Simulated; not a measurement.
# P2Li2S8Co2, PBE +U: a self-consistent calculation at fixed positions

Program: an electronic-structure code (development build), plane waves with its own PAW datasets. The cell is a known structure type with other elements put in, at an estimated volume. It was generated, and needn't be a real material.

## Input

Lengths are in Å, energies in eV and positions fractional. Keys for the starting density, mixing and convergence are left out.

```yaml
crystal:
  lattice:
    - [0.0, 5.77145863, 0.0]
    - [11.54291727, 0.0, 0.0]
    - [2.88572881, 2.88572881, -4.48298851]
  atoms:
    - { symbol: P, position: [0.75, 0.125, 0.5] }
    - { symbol: P, position: [0.75, 0.625, 0.5] }
    - { symbol: Li, position: [0.5, 0.25, 0.0] }
    - { symbol: Li, position: [0.5, 0.75, 0.0] }
    - { symbol: S, position: [0.412, 0.46115, 0.7304] }
    - { symbol: S, position: [0.412, 0.96115, 0.7304] }
    - { symbol: S, position: [0.0777, 0.0712, 0.2696] }
    - { symbol: S, position: [0.0777, 0.5712, 0.2696] }
    - { symbol: S, position: [0.8576, 0.17365, 0.7304] }
    - { symbol: S, position: [0.8576, 0.67365, 0.7304] }
    - { symbol: S, position: [0.6527, 0.294, 0.2696] }
    - { symbol: S, position: [0.6527, 0.794, 0.2696] }
    - { symbol: Co, position: [0.0, 0.0, 0.0] }
    - { symbol: Co, position: [0.0, 0.5, 0.0] }
  symmetry: { detect: false, time_reversal: true }
kpoints:
  mp_grid: { grid: [4, 2, 4], shift: [0.0, 0.0, 0.0] }
magnetization:
  spin_polarized: true
scf:
  occupations: { method: fermi_dirac }
  lower_state_search: "off"
hamiltonian:
  pseudopotentials: { kind: paw }
  xc: pbe
  hubbard:
    projectors: all-electron-ortho-atomic
    sites: [{ species: Co, l: d, u_eff: 3.49 }]
basis:
  ecutwfc: 420
```

## Result

- Free energy: -19394.1178 eV per cell, -1385.2941 eV per atom (its zero depends on the PAW datasets)
- Energy extrapolated to zero smearing: -19394.1177 eV per cell
- Valence electrons: 98
- k-points at the start of the run: 20
- Spin: collinear
- Total spin moment of the cell: about 0.0 μB

Electrons near each atom are the smooth valence density's integral over a sphere (radii in Å: P 1.39, Li 1.40, S 1.32, Co 1.39). The spheres may overlap, only waves up to 11 Å⁻¹ are summed, and the values aren't ionic charges. The spin moments are the program's own, from other spheres that don't overlap.

| Atom | Electrons | Spin moment, μB |
|---|---|---|
| P 1 | 5.53 | 0.00 |
| P 2 | 5.53 | 0.00 |
| Li 3 | 2.87 | 0.00 |
| Li 4 | 2.87 | 0.00 |
| S 5 | 5.48 | 0.03 |
| S 6 | 5.48 | -0.03 |
| S 7 | 5.49 | -0.04 |
| S 8 | 5.49 | 0.04 |
| S 9 | 5.48 | -0.04 |
| S 10 | 5.48 | 0.04 |
| S 11 | 5.48 | 0.02 |
| S 12 | 5.48 | -0.02 |
| Co 13 | 16.31 | -2.45 |
| Co 14 | 16.31 | 2.45 |

Long-wave Fourier components of the smooth valence density, as the integral over the cell of the density times exp(-iG·r), in electrons:

| h k l | d, Å | Re | Im |
|---|---|---|---|
| 0 2 0 | 4.853 | 25.6 | -11.6 |
| 1 0 0 | 4.853 | 25.6 | 11.6 |
| 0 2 1 | 4.853 | 25.6 | 11.6 |
| 1 0 1 | 4.853 | 25.6 | -11.6 |
| 0 0 1 | 4.483 | 23.2 | 0.00 |
| 1 -2 0 | 4.081 | 25.9 | 0.00 |
| 1 2 1 | 4.081 | 25.9 | 0.00 |
| 1 2 0 | 3.018 | 32.0 | -20.2 |
| 1 -2 1 | 3.018 | 32.0 | -20.2 |
| 1 -2 -1 | 3.018 | 32.0 | 20.2 |
| 1 2 2 | 3.018 | 32.0 | 20.2 |
| 0 4 1 | 2.886 | 13.1 | 0.00 |
| 2 0 1 | 2.886 | 13.1 | 0.00 |
| 0 2 -1 | 2.654 | 19.4 | 0.14 |

This state isn't known to be the ground state.
